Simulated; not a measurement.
# Ba2YCu3O7, a composed functional: a self-consistent calculation at fixed positions

Program: an electronic-structure code (development build), plane waves with its own PAW datasets. The cell matches entry 1001455 of the Crystallography Open Database, at 1.025 times its volume per atom.

## Input

Lengths are in Å, energies in eV and positions fractional. Keys for the starting density, mixing and convergence are left out.

```yaml
crystal:
  lattice:
    - [3.84603062, 0.0, 0.0]
    - [0.0, 3.91369236, 0.0]
    - [0.0, 0.0, 11.73694276]
  atoms:
    - { symbol: Ba, position: [0.5, 0.5, 0.1827] }
    - { symbol: Ba, position: [0.5, 0.5, 0.8173] }
    - { symbol: "Y", position: [0.5, 0.5, 0.5] }
    - { symbol: Cu, position: [0.0, 0.0, 0.0] }
    - { symbol: Cu, position: [0.0, 0.0, 0.3545] }
    - { symbol: Cu, position: [0.0, 0.0, 0.6455] }
    - { symbol: O, position: [0.0, 0.0, 0.1588] }
    - { symbol: O, position: [0.0, 0.0, 0.8412] }
    - { symbol: O, position: [0.5, 0.0, 0.3775] }
    - { symbol: O, position: [0.5, 0.0, 0.6225] }
    - { symbol: O, position: [0.0, 0.5, 0.377] }
    - { symbol: O, position: [0.0, 0.5, 0.623] }
    - { symbol: O, position: [0.0, 0.5, 0.0] }
kpoints:
  mp_grid: { grid: [5, 5, 2], shift: [0.0, 0.5, 0.0] }
magnetization:
  spin_polarized: false
scf:
  occupations: { method: fermi_dirac }
  lower_state_search: "off"
hamiltonian:
  pseudopotentials: { kind: paw }
  xc: { exchange: r2scan, correlation: pbesol }
basis:
  ecutwfc: 500
```

## Result

- Free energy: -39722.0625 eV per cell, -3055.5433 eV per atom (its zero depends on the PAW datasets)
- Energy extrapolated to zero smearing: -39722.0075 eV per cell
- Valence electrons: 130
- k-points at the start of the run: 18
- Spin: not polarised

Electrons near each atom are the smooth valence density's integral over a sphere (radii in Å: Ba 1.40, Y 1.40, Cu 1.40, O 0.95). The spheres may overlap, only waves up to 11 Å⁻¹ are summed, and the values aren't ionic charges.

| Atom | Electrons |
|---|---|
| Ba 1 | 7.36 |
| Ba 2 | 7.36 |
| Y 3 | 8.85 |
| Cu 4 | 19.25 |
| Cu 5 | 19.02 |
| Cu 6 | 19.02 |
| O 7 | 5.68 |
| O 8 | 5.68 |
| O 9 | 5.73 |
| O 10 | 5.73 |
| O 11 | 5.73 |
| O 12 | 5.73 |
| O 13 | 5.65 |

Long-wave Fourier components of the smooth valence density, as its integral over the cell times exp(-iG·r), in electrons:

| h k l | d, Å | Re | Im |
|---|---|---|---|
| 0 0 1 | 11.737 | -11.5 | 0.00 |
| 0 0 2 | 5.869 | 9.07 | 0.00 |
| 0 1 0 | 3.914 | 35.9 | 0.00 |
| 0 0 3 | 3.912 | 37.4 | 0.00 |
| 1 0 0 | 3.846 | 46.4 | 0.00 |
| 0 1 1 | 3.713 | -0.56 | 0.00 |
| 0 1 -1 | 3.713 | -0.56 | 0.00 |
| 1 0 1 | 3.655 | 9.70 | 0.00 |
| 1 0 -1 | 3.655 | 9.70 | 0.00 |
| 0 1 2 | 3.256 | -1.88 | 0.00 |
| 0 1 -2 | 3.256 | -1.88 | 0.00 |
| 1 0 2 | 3.217 | 7.53 | 0.00 |
| 1 0 -2 | 3.217 | 7.53 | 0.00 |
| 0 0 4 | 2.934 | -25.7 | 0.00 |

This state isn't known to be the ground state.
